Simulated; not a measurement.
# Au4Si4Ce2, PBE: a self-consistent calculation at fixed positions

Program: an electronic-structure code (development build), plane waves with its own PAW datasets. The cell matches entry 1510380 of the Crystallography Open Database, at 1.036 times its volume per atom.

## Input

Lengths are in Å, energies in eV and positions fractional. Keys for the starting density, mixing and convergence are left out.

```yaml
crystal:
  lattice:
    - [-4.35216275, 4.35216275, 10.33427395]
    - [2.17608137, -2.17608137, 5.16713698]
    - [2.17608137, 2.17608137, -5.16713698]
  atoms:
    - { symbol: Au, position: [0.375, 0.25, 0.5], spin: 0.0 }
    - { symbol: Au, position: [0.875, 0.25, 0.5], spin: 0.0 }
    - { symbol: Au, position: [0.125, 0.75, 0.5], spin: 0.0 }
    - { symbol: Au, position: [0.625, 0.75, 0.5], spin: 0.0 }
    - { symbol: Si, position: [0.19385, 0.3877, 0.0], spin: 0.0 }
    - { symbol: Si, position: [0.69385, 0.3877, 0.0], spin: 0.0 }
    - { symbol: Si, position: [0.30615, 0.6123, 0.0], spin: 0.0 }
    - { symbol: Si, position: [0.80615, 0.6123, 0.0], spin: 0.0 }
    - { symbol: Ce, position: [0.0, 0.0, 0.0], spin: 1.0 }
    - { symbol: Ce, position: [0.5, 0.0, 0.0], spin: 1.0 }
kpoints:
  mp_grid: { grid: [3, 5, 6], shift: [0.0, 0.5, 0.0] }
magnetization:
  spin_polarized: true
scf:
  occupations: { method: gaussian, width: 0.2767 }
hamiltonian:
  pseudopotentials: { kind: paw }
  xc: pbe
basis:
  ecutwfc: 420
```

## Result

- Free energy: -68297.8726 eV per cell, -6829.7873 eV per atom (its zero depends on the PAW datasets)
- Energy extrapolated to zero smearing: -68297.6301 eV per cell
- Valence electrons: 116
- k-points at the start of the run: 46
- Spin: collinear
- Total spin moment of the cell: about 1.6 μB

Electrons near each atom are the smooth valence density's integral over a sphere (radii in Å: Au 1.40, Si 1.40, Ce 1.40). The spheres may overlap, only waves up to 11 Å⁻¹ are summed, and the values aren't ionic charges. The spin moments are the program's own, from other spheres that don't overlap.

| Atom | Electrons | Spin moment, μB |
|---|---|---|
| Au 1 | 17.98 | 0.00 |
| Au 2 | 17.98 | 0.00 |
| Au 3 | 17.98 | 0.00 |
| Au 4 | 17.98 | 0.00 |
| Si 5 | 3.51 | 0.00 |
| Si 6 | 3.51 | 0.00 |
| Si 7 | 3.51 | 0.00 |
| Si 8 | 3.51 | 0.00 |
| Ce 9 | 9.27 | 0.76 |
| Ce 10 | 9.27 | 0.76 |

Long-wave Fourier components of the smooth valence density, as its integral over the cell times exp(-iG·r), in electrons:

| h k l | d, Å | Re | Im |
|---|---|---|---|
| 2 1 -1 | 5.167 | -45.3 | 0.00 |
| 0 1 -1 | 4.011 | 7.46 | 0.00 |
| 2 0 0 | 4.011 | 7.47 | 0.00 |
| 0 1 0 | 4.011 | 7.46 | 0.00 |
| 2 0 -1 | 4.011 | 7.46 | 0.00 |
| 0 0 1 | 3.077 | -33.9 | 0.00 |
| 2 -1 0 | 3.077 | -33.9 | 0.00 |
| 2 2 -2 | 2.701 | 8.88 | 0.00 |
| 4 1 -1 | 2.701 | 8.88 | 0.00 |
| 4 1 -2 | 2.701 | 8.88 | 0.00 |
| 2 2 -1 | 2.701 | 8.88 | 0.00 |
| 0 2 -1 | 2.644 | 48.9 | 0.00 |
| 2 1 -2 | 2.644 | 48.9 | 0.00 |
| 4 0 -1 | 2.644 | 48.9 | 0.00 |

This state isn't known to be the ground state. An open f shell has many self-consistent states, and a run often ends in a higher one.
